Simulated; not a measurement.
# Te6PdK2, HSE06: a self-consistent calculation at fixed positions

Program: an electronic-structure code (development build), plane waves with its own PAW datasets. The cell is a known structure type with other elements put in, at an estimated volume. It was generated, and needn't be a real material.

## Input

Lengths are in Å, energies in eV and positions fractional. Keys for the starting density, mixing and convergence are left out.

```yaml
crystal:
  lattice:
    - [0.0, 5.478854, 5.478854]
    - [5.478854, 0.0, 5.478854]
    - [5.478854, 5.478854, 0.0]
  atoms:
    - { symbol: Te, position: [0.79, 0.21, 0.21] }
    - { symbol: Te, position: [0.21, 0.79, 0.21] }
    - { symbol: Te, position: [0.21, 0.79, 0.79] }
    - { symbol: Te, position: [0.79, 0.21, 0.79] }
    - { symbol: Te, position: [0.21, 0.21, 0.79] }
    - { symbol: Te, position: [0.79, 0.79, 0.21] }
    - { symbol: Pd, position: [0.0, 0.0, 0.0] }
    - { symbol: K, position: [0.25, 0.25, 0.25] }
    - { symbol: K, position: [0.75, 0.75, 0.75] }
kpoints:
  mp_grid: { grid: [2, 2, 2], shift: [0, 0, 0] }
magnetization:
  spin_polarized: false
scf:
  occupations: { method: gaussian, width: 0.2081 }
hamiltonian:
  pseudopotentials: { kind: paw }
  xc: hse06
basis:
  ecutwfc: 420
```

## Result

The hybrid ran on the mesh above. Its free energy and density were then corrected to a 3×3×3 mesh, by adding the change that a PBE run showed between the two meshes.

- Free energy: -51955.1001 eV per cell, -5772.7889 eV per atom (its zero depends on the PAW datasets)
- Valence electrons: 132
- k-points at the start of the run: 3
- Spin: not polarised

Electrons near each atom are the smooth valence density's integral over a sphere (radii in Å: Te 1.40, Pd 1.40, K 1.40). The spheres may overlap, only waves up to 11 Å⁻¹ are summed, and the values aren't ionic charges.

| Atom | Electrons |
|---|---|
| Te 1 | 14.22 |
| Te 2 | 14.22 |
| Te 3 | 14.22 |
| Te 4 | 14.22 |
| Te 5 | 14.22 |
| Te 6 | 14.22 |
| Pd 7 | 19.02 |
| K 8 | 7.81 |
| K 9 | 7.81 |

Long-wave Fourier components of the smooth valence density, as its integral over the cell times exp(-iG·r), in electrons:

| h k l | d, Å | Re | Im |
|---|---|---|---|
| 0 0 1 | 6.326 | 36.9 | 0.00 |
| 0 1 0 | 6.326 | 36.9 | 0.00 |
| 1 0 0 | 6.326 | 36.9 | 0.00 |
| 1 1 1 | 6.326 | 36.9 | 0.00 |
| 0 1 1 | 5.479 | 31.0 | 0.00 |
| 1 0 1 | 5.479 | 31.0 | 0.00 |
| 1 1 0 | 5.479 | 31.0 | 0.00 |
| 0 1 -1 | 3.874 | 8.67 | 0.00 |
| 1 0 -1 | 3.874 | 8.67 | 0.00 |
| 1 1 2 | 3.874 | 8.67 | 0.00 |
| 1 2 1 | 3.874 | 8.67 | 0.00 |
| 1 -1 0 | 3.874 | 8.67 | 0.00 |
| 2 1 1 | 3.874 | 8.67 | 0.00 |
| 0 1 2 | 3.304 | 8.65 | 0.00 |

This state isn't known to be the ground state.
